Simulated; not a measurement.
# ClF2, a composed functional: a self-consistent calculation at fixed positions

Program: an electronic-structure code (development build), plane waves with its own PAW datasets. The cell is a known structure type with other elements put in, then strained and with its atoms displaced. It was generated, and needn't be a real material.

## Input

Lengths are in Å, energies in eV and positions fractional. Keys for the starting density, mixing and convergence are left out.

```yaml
crystal:
  lattice:
    - [0.01694, 2.717858, 2.667388]
    - [2.706796, -0.011733, 2.696062]
    - [2.711217, 2.750953, -0.016154]
  atoms:
    - { symbol: Cl, position: [0.033258, 0.985326, 0.021741] }
    - { symbol: F, position: [0.278523, 0.247138, 0.228107] }
    - { symbol: F, position: [0.696025, 0.806129, 0.690078] }
kpoints:
  mp_grid: { grid: [6, 6, 6], shift: [0.0, 0.5, 0.5] }
magnetization:
  spin_polarized: false
scf:
  occupations: { method: fermi_dirac }
  lower_state_search: "off"
hamiltonian:
  pseudopotentials: { kind: paw }
  xc: { exchange: slater, correlation: vwn5 }
basis:
  ecutwfc: 420
```

## Result

- Free energy: -2625.7259 eV per cell, -875.2420 eV per atom (its zero depends on the PAW datasets)
- Energy extrapolated to zero smearing: -2625.6743 eV per cell
- Valence electrons: 21
- k-points at the start of the run: 108
- Spin: not polarised

Electrons near each atom are the smooth valence density's integral over a sphere (radii in Å: Cl 1.28, F 0.96). The spheres may overlap, only waves up to 11 Å⁻¹ are summed, and the values aren't ionic charges.

| Atom | Electrons |
|---|---|
| Cl 1 | 5.75 |
| F 2 | 6.49 |
| F 3 | 6.50 |

Long-wave Fourier components of the smooth valence density, as its integral over the cell times exp(-iG·r), in electrons:

| h k l | d, Å | Re | Im |
|---|---|---|---|
| 0 0 1 | 3.150 | 2.18 | -0.79 |
| 0 1 0 | 3.143 | 5.37 | -0.07 |
| 1 1 1 | 3.125 | 5.35 | -0.43 |
| 1 0 0 | 3.099 | 0.59 | -0.94 |
| 1 0 1 | 2.740 | -6.29 | -4.06 |
| 0 1 1 | 2.700 | -7.25 | -1.03 |
| 1 1 0 | 2.689 | -7.25 | 0.56 |
| 0 1 -1 | 1.935 | 7.62 | -2.68 |
| 1 1 2 | 1.931 | 7.55 | 2.50 |
| 1 -1 0 | 1.916 | 7.62 | 1.29 |
| 1 2 1 | 1.910 | 8.41 | -0.15 |
| 2 1 1 | 1.904 | 7.49 | 1.11 |
| 1 0 -1 | 1.901 | 8.52 | -1.38 |
| 1 0 2 | 1.658 | 2.91 | 1.39 |

This state isn't known to be the ground state.
